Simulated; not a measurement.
# F2O4S2K2, PBE: a self-consistent calculation at fixed positions

Program: an electronic-structure code (development build), plane waves with its own PAW datasets. The cell is a known structure type with other elements put in, at an estimated volume. It was generated, and needn't be a real material.

## Input

Lengths are in Å, energies in eV and positions fractional. Keys for the starting density, mixing and convergence are left out.

```yaml
crystal:
  lattice:
    - [6.921627, 0.0, 0.0]
    - [0.0, 5.686317, 0.0]
    - [-1.359619, 0.0, 4.480664]
  atoms:
    - { symbol: F, position: [0.8754, 0.25, 0.7676] }
    - { symbol: F, position: [0.1246, 0.75, 0.2324] }
    - { symbol: O, position: [0.6963, 0.0418, 0.3311] }
    - { symbol: O, position: [0.3037, 0.5418, 0.6689] }
    - { symbol: O, position: [0.3037, 0.9582, 0.6689] }
    - { symbol: O, position: [0.6963, 0.4582, 0.3311] }
    - { symbol: S, position: [0.83, 0.25, 0.4204] }
    - { symbol: S, position: [0.17, 0.75, 0.5796] }
    - { symbol: K, position: [0.28592, 0.25, 0.1555] }
    - { symbol: K, position: [0.71408, 0.75, 0.8445] }
kpoints:
  mp_grid: { grid: [3, 3, 4], shift: [0.0, 0.5, 0.5] }
magnetization:
  spin_polarized: false
scf:
  occupations: { method: fermi_dirac, width: 0.1025 }
  lower_state_search: "off"
hamiltonian:
  pseudopotentials: { kind: paw }
  xc: pbe
basis:
  ecutwfc: 420
```

## Result

- Free energy: -8767.8055 eV per cell, -876.7806 eV per atom (its zero depends on the PAW datasets)
- Energy extrapolated to zero smearing: -8767.8055 eV per cell
- Valence electrons: 68
- k-points at the start of the run: 12
- Spin: not polarised

Electrons near each atom are the smooth valence density's integral over a sphere (radii in Å: F 0.96, O 0.95, S 1.32, K 1.40). The spheres may overlap, only waves up to 11 Å⁻¹ are summed, and the values aren't ionic charges.

| Atom | Electrons |
|---|---|
| F 1 | 6.85 |
| F 2 | 6.85 |
| O 3 | 5.90 |
| O 4 | 5.90 |
| O 5 | 5.90 |
| O 6 | 5.90 |
| S 7 | 8.49 |
| S 8 | 8.49 |
| K 9 | 7.81 |
| K 10 | 7.81 |

Long-wave Fourier components of the smooth valence density, as its integral over the cell times exp(-iG·r), in electrons:

| h k l | d, Å | Re | Im |
|---|---|---|---|
| 1 0 0 | 6.623 | 3.02 | 0.00 |
| 0 0 1 | 4.481 | -8.46 | 0.00 |
| 1 0 -1 | 4.342 | -2.03 | 0.00 |
| 1 1 0 | 4.314 | 7.53 | 0.00 |
| 1 -1 0 | 4.314 | -7.53 | 0.00 |
| 0 1 1 | 3.519 | -5.44 | 0.00 |
| 0 1 -1 | 3.519 | 5.44 | 0.00 |
| 1 1 -1 | 3.451 | -22.1 | 0.00 |
| 1 -1 -1 | 3.451 | 22.1 | 0.00 |
| 2 0 0 | 3.312 | -27.3 | 0.00 |
| 1 0 1 | 3.294 | 1.45 | 0.00 |
| 2 0 -1 | 3.133 | 18.9 | 0.00 |
| 2 1 0 | 2.862 | 15.5 | 0.00 |
| 2 -1 0 | 2.862 | -15.5 | 0.00 |

This state isn't known to be the ground state.
